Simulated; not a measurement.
# IrCr2S4, PBE +U: a self-consistent calculation at fixed positions

Program: an electronic-structure code (development build), plane waves with its own PAW datasets. The cell is a known structure type with other elements put in, then strained and with its atoms displaced. It was generated, and needn't be a real material.

## Input

Lengths are in Å, energies in eV and positions fractional. Keys for the starting density, mixing and convergence are left out.

```yaml
crystal:
  lattice:
    - [-0.011972, 3.419631, 0.028998]
    - [6.020924, -0.020793, 0.026712]
    - [-2.938031, 1.672635, -5.591713]
  atoms:
    - { symbol: Ir, position: [0.591532, 0.486638, 0.995698], spin: 1, spin_axis: [-0.36851, 0.61718, -0.69519] }
    - { symbol: Cr, position: [0.257572, 0.768131, 0.496797], spin: 3, spin_axis: [0.44794, 0.24403, 0.86011] }
    - { symbol: Cr, position: [0.745202, 0.198061, 0.41436], spin: 3, spin_axis: [-0.36851, 0.61718, -0.69519] }
    - { symbol: S, position: [0.800203, 0.46556, 0.250354] }
    - { symbol: S, position: [0.102108, 0.572017, 0.764188] }
    - { symbol: S, position: [0.290801, 0.962244, 0.27714] }
    - { symbol: S, position: [0.626037, 0.073685, 0.772935] }
kpoints:
  mp_grid: { grid: [6, 4, 3], shift: [0.0, 0.0, 0.0] }
magnetization:
  noncollinear: true
  spin_orbit: false
scf:
  occupations: { method: fermi_dirac }
hamiltonian:
  pseudopotentials: { kind: paw }
  xc: pbe
  hubbard:
    projectors: all-electron-ortho-atomic
    sites:
      - { species: Cr, l: d, u: 4.27, j: 0.57 }
      - { species: Ir, l: d, u: 4.0, j: 0.51 }
basis:
  ecutwfc: 420
```

## Result

- Free energy: -22292.6731 eV per cell, -3184.6676 eV per atom (its zero depends on the PAW datasets)
- Energy extrapolated to zero smearing: -22292.6327 eV per cell
- Valence electrons: 69
- k-points at the start of the run: 72
- Spin: spinor wavefunctions
- Total spin moment of the cell: about (0.7, 6.7, 1.4) μB

Electrons near each atom are the smooth valence density's integral over a sphere (radii in Å: Ir 1.40, Cr 1.40, S 1.32). The spheres may overlap, only waves up to 11 Å⁻¹ are summed, and the values aren't ionic charges. The spin moments are the program's own, under a smooth weight round each atom that overlaps its neighbours', so an atom can show some of a neighbour's spin and they needn't add up to the total.

| Atom | Electrons | Spin moment (x, y, z), μB |
|---|---|---|
| Ir 1 | 16.57 | 0.01, 0.14, 0.03 |
| Cr 2 | 13.52 | 0.30, 3.01, 0.62 |
| Cr 3 | 13.68 | 0.30, 2.98, 0.61 |
| S 4 | 6.03 | 0.00, 0.00, 0.00 |
| S 5 | 5.46 | 0.00, -0.04, -0.01 |
| S 6 | 5.80 | 0.01, 0.12, 0.02 |
| S 7 | 5.49 | -0.01, -0.10, -0.02 |

Eigenvalues of the Hubbard occupation matrices (spin and orbital together):

- Ir 1 5d: 0.51 0.57 0.61 0.71 0.90 0.93 0.94 0.94 0.95 0.96
- Cr 2 3d: 0.06 0.06 0.09 0.17 0.26 0.55 0.73 0.97 0.98 0.98
- Cr 3 3d: 0.06 0.07 0.08 0.21 0.23 0.64 0.68 0.95 0.96 0.97

Long-wave Fourier components of the smooth valence density, as its integral over the cell times exp(-iG·r), in electrons:

| h k l | d, Å | Re | Im |
|---|---|---|---|
| 0 0 1 | 5.593 | -7.97 | -6.05 |
| 0 1 0 | 5.322 | -8.78 | -0.58 |
| 0 1 -1 | 5.280 | -13.8 | -1.30 |
| 1 0 0 | 3.285 | -9.31 | 6.13 |
| 1 0 1 | 3.254 | -3.81 | 7.98 |
| 0 1 1 | 3.183 | -19.0 | -4.66 |
| 0 1 -2 | 3.156 | -15.2 | 0.97 |
| 0 2 -1 | 3.010 | 21.9 | 1.10 |
| 1 -1 1 | 2.982 | 20.1 | -4.66 |
| 1 1 0 | 2.965 | 24.3 | -3.38 |
| 0 0 2 | 2.796 | 13.5 | 10.7 |
| 0 2 0 | 2.661 | -0.24 | -3.28 |
| 1 -1 0 | 2.653 | -15.9 | -6.00 |
| 0 2 -2 | 2.640 | -13.7 | 7.05 |

This state isn't known to be the ground state.
